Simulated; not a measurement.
# Cs2Au2Zr2, r2SCAN: a self-consistent calculation at fixed positions

Program: an electronic-structure code (development build), plane waves with its own PAW datasets. The cell is a known structure type with other elements put in, at an estimated volume, with no exact symmetry. It was generated, and needn't be a real material.

## Input

Lengths are in Å, energies in eV and positions fractional. Keys for the starting density, mixing and convergence are left out.

```yaml
crystal:
  lattice:
    - [6.06026092, 0.02381543, -0.05542381]
    - [0.02042592, 5.19000287, -0.02585332]
    - [-0.06399896, -0.03480808, 6.96686247]
  atoms:
    - { symbol: Cs, position: [0.240687, 0.49199, 0.707739] }
    - { symbol: Cs, position: [0.741588, 0.508086, 0.293598] }
    - { symbol: Au, position: [0.994677, 0.006314, 0.998829] }
    - { symbol: Au, position: [0.503466, 0.986031, 0.998162] }
    - { symbol: Zr, position: [0.249601, 0.997398, 0.294617] }
    - { symbol: Zr, position: [0.759384, 0.008567, 0.709137] }
kpoints:
  mp_grid: { grid: [3, 4, 3], shift: [0.0, 0.5, 0.0] }
magnetization:
  spin_polarized: false
scf:
  occupations: { method: fermi_dirac }
  lower_state_search: "off"
hamiltonian:
  pseudopotentials: { kind: paw }
  xc: r2scan
basis:
  ecutwfc: 500
```

## Result

- Free energy: -46083.3586 eV per cell, -7680.5598 eV per atom (its zero depends on the PAW datasets)
- Energy extrapolated to zero smearing: -46083.2183 eV per cell
- Valence electrons: 80
- k-points at the start of the run: 18
- Spin: not polarised

Electrons near each atom are the smooth valence density's integral over a sphere (radii in Å: Cs 1.40, Au 1.40, Zr 1.40). The spheres may overlap, only waves up to 11 Å⁻¹ are summed, and the values aren't ionic charges.

| Atom | Electrons |
|---|---|
| Cs 1 | 6.70 |
| Cs 2 | 6.70 |
| Au 3 | 18.05 |
| Au 4 | 17.99 |
| Zr 5 | 9.96 |
| Zr 6 | 10.03 |

Long-wave Fourier components of the smooth valence density, as its integral over the cell times exp(-iG·r), in electrons:

| h k l | d, Å | Re | Im |
|---|---|---|---|
| 0 0 1 | 6.966 | 25.6 | 0.41 |
| 1 0 0 | 6.059 | 0.64 | 0.91 |
| 0 1 0 | 5.190 | 38.3 | 0.44 |
| 1 0 -1 | 4.614 | 5.74 | 0.03 |
| 1 0 1 | 4.531 | -5.99 | 1.94 |
| 0 1 -1 | 4.181 | 26.7 | 0.45 |
| 0 1 1 | 4.142 | 28.5 | 1.09 |
| 1 1 0 | 3.957 | 0.53 | -1.11 |
| 1 -1 0 | 3.927 | 0.41 | 2.63 |
| 0 0 2 | 3.483 | 8.13 | 0.85 |
| 1 1 -1 | 3.470 | 20.2 | -0.91 |
| 1 -1 -1 | 3.427 | 20.1 | 2.87 |
| 1 -1 1 | 3.414 | -20.1 | 2.24 |
| 1 1 1 | 3.412 | -20.1 | -0.59 |

This state isn't known to be the ground state.
